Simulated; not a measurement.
# MgAlF5, r2SCAN: a self-consistent calculation at fixed positions

Program: an electronic-structure code (development build), plane waves with its own PAW datasets. The cell is a known structure type with other elements put in, then strained and with its atoms displaced. It was generated, and needn't be a real material.

## Input

Lengths are in Å, energies in eV and positions fractional. Keys for the starting density, mixing and convergence are left out.

```yaml
crystal:
  lattice:
    - [0.034512, -0.008154, 3.576884]
    - [3.600121, -3.068628, 1.830886]
    - [3.624382, 3.138391, -1.76009]
  atoms:
    - { symbol: Mg, position: [0.989743, 0.034008, 0.975695] }
    - { symbol: Al, position: [0.986853, 0.508525, 0.505478] }
    - { symbol: F, position: [0.034354, 0.715667, 0.780335] }
    - { symbol: F, position: [0.008308, 0.252775, 0.2365] }
    - { symbol: F, position: [0.495808, 0.513918, 0.501678] }
    - { symbol: F, position: [0.716026, 0.773361, 0.23315] }
    - { symbol: F, position: [0.269578, 0.246179, 0.774995] }
kpoints:
  mp_grid: { grid: [6, 4, 4], shift: [0.5, 0.0, 0.5] }
magnetization:
  spin_polarized: false
scf:
  occupations: { method: cold, width: 0.0239 }
  lower_state_search: "off"
hamiltonian:
  pseudopotentials: { kind: paw }
  xc: r2scan
basis:
  ecutwfc: 500
```

## Result

- Free energy: -6526.7453 eV per cell, -932.3922 eV per atom (its zero depends on the PAW datasets)
- Energy extrapolated to zero smearing: -6526.7453 eV per cell
- Valence electrons: 48
- k-points at the start of the run: 48
- Spin: not polarised

Electrons near each atom are the smooth valence density's integral over a sphere (radii in Å: Mg 1.40, Al 1.40, F 0.96). The spheres may overlap, only waves up to 11 Å⁻¹ are summed, and the values aren't ionic charges.

| Atom | Electrons |
|---|---|
| Mg 1 | 9.78 |
| Al 2 | 5.86 |
| F 3 | 6.85 |
| F 4 | 6.84 |
| F 5 | 6.88 |
| F 6 | 6.84 |
| F 7 | 6.87 |

Long-wave Fourier components of the smooth valence density, as its integral over the cell times exp(-iG·r), in electrons:

| h k l | d, Å | Re | Im |
|---|---|---|---|
| 0 0 1 | 4.749 | 3.85 | 1.16 |
| 0 1 0 | 4.660 | -0.08 | -1.27 |
| 0 1 1 | 3.611 | 14.0 | -2.74 |
| 1 1 0 | 3.230 | 0.50 | -1.27 |
| 1 0 -1 | 3.180 | 1.64 | -1.36 |
| 1 1 -1 | 3.104 | 12.2 | -1.62 |
| 0 1 -1 | 3.099 | 12.5 | -0.95 |
| 1 0 0 | 3.091 | 11.2 | -1.22 |
| 1 1 1 | 2.380 | -9.74 | 1.24 |
| 0 0 2 | 2.374 | -7.41 | 3.22 |
| 1 2 0 | 2.363 | -8.05 | -2.17 |
| 1 0 -2 | 2.345 | -8.57 | -1.50 |
| 0 2 0 | 2.330 | -7.70 | -4.13 |
| 1 -1 -1 | 2.318 | -8.60 | 1.77 |

This state isn't known to be the ground state.
